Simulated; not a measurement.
# Ba2S6Ta2, PBE: a self-consistent calculation at fixed positions

Program: an electronic-structure code (development build), plane waves with its own PAW datasets. The cell is strained, with displaced atoms. It was generated, and needn't be a real material.

## Input

Lengths are in Å, energies in eV and positions fractional. Keys for the starting density, mixing and convergence are left out.

```yaml
crystal:
  lattice:
    - [6.763563, -0.001225, -6.1e-05]
    - [-3.382843, 5.85456, 0.003909]
    - [-5.1e-05, 0.003757, 5.673748]
  atoms:
    - { symbol: Ba, position: [0.320731, 0.655488, 0.773341] }
    - { symbol: Ba, position: [0.656244, 0.304218, 0.274471] }
    - { symbol: S, position: [0.160419, 0.347504, 0.249948] }
    - { symbol: S, position: [0.836229, 0.162501, 0.739369] }
    - { symbol: S, position: [0.648954, 0.819763, 0.242423] }
    - { symbol: S, position: [0.824863, 0.662263, 0.742501] }
    - { symbol: S, position: [0.158931, 0.822231, 0.254734] }
    - { symbol: S, position: [0.331156, 0.177454, 0.753688] }
    - { symbol: Ta, position: [0.010697, 0.989477, 0.011049] }
    - { symbol: Ta, position: [0.022946, 0.025279, 0.467508] }
kpoints:
  mp_grid: { grid: [3, 3, 3], shift: [0.0, 0.0, 0.5] }
magnetization:
  spin_polarized: false
scf:
  occupations: { method: fermi_dirac }
  lower_state_search: "off"
hamiltonian:
  pseudopotentials: { kind: paw }
  xc: pbe
basis:
  ecutwfc: 420
```

## Result

- Free energy: -37190.0642 eV per cell, -3719.0064 eV per atom (its zero depends on the PAW datasets)
- Energy extrapolated to zero smearing: -37190.0293 eV per cell
- Valence electrons: 82
- k-points at the start of the run: 14
- Spin: not polarised

Electrons near each atom are the smooth valence density's integral over a sphere (radii in Å: Ba 1.40, S 1.32, Ta 1.40). The spheres may overlap, only waves up to 11 Å⁻¹ are summed, and the values aren't ionic charges.

| Atom | Electrons |
|---|---|
| Ba 1 | 7.33 |
| Ba 2 | 7.32 |
| S 3 | 5.57 |
| S 4 | 5.47 |
| S 5 | 5.42 |
| S 6 | 5.42 |
| S 7 | 5.62 |
| S 8 | 5.54 |
| Ta 9 | 11.54 |
| Ta 10 | 11.62 |

Long-wave Fourier components of the smooth valence density, as its integral over the cell times exp(-iG·r), in electrons:

| h k l | d, Å | Re | Im |
|---|---|---|---|
| 1 -1 0 | 5.857 | 17.9 | -0.01 |
| 1 0 0 | 5.856 | 18.7 | -2.64 |
| 0 1 0 | 5.854 | 18.2 | -1.34 |
| 0 0 1 | 5.674 | -0.21 | -2.71 |
| 0 1 1 | 4.077 | -1.99 | 0.36 |
| 1 -1 -1 | 4.077 | 2.31 | 1.01 |
| 1 0 1 | 4.076 | 1.74 | -2.67 |
| 1 -1 1 | 4.074 | -1.50 | -0.71 |
| 1 0 -1 | 4.073 | -1.94 | 0.72 |
| 0 1 -1 | 4.072 | 2.18 | 6.45 |
| 2 -1 0 | 3.382 | 16.5 | -2.21 |
| 1 -2 0 | 3.381 | 16.3 | -1.57 |
| 1 1 0 | 3.380 | 16.3 | -0.80 |
| 2 -2 0 | 2.929 | 2.12 | -1.78 |

This state isn't known to be the ground state.
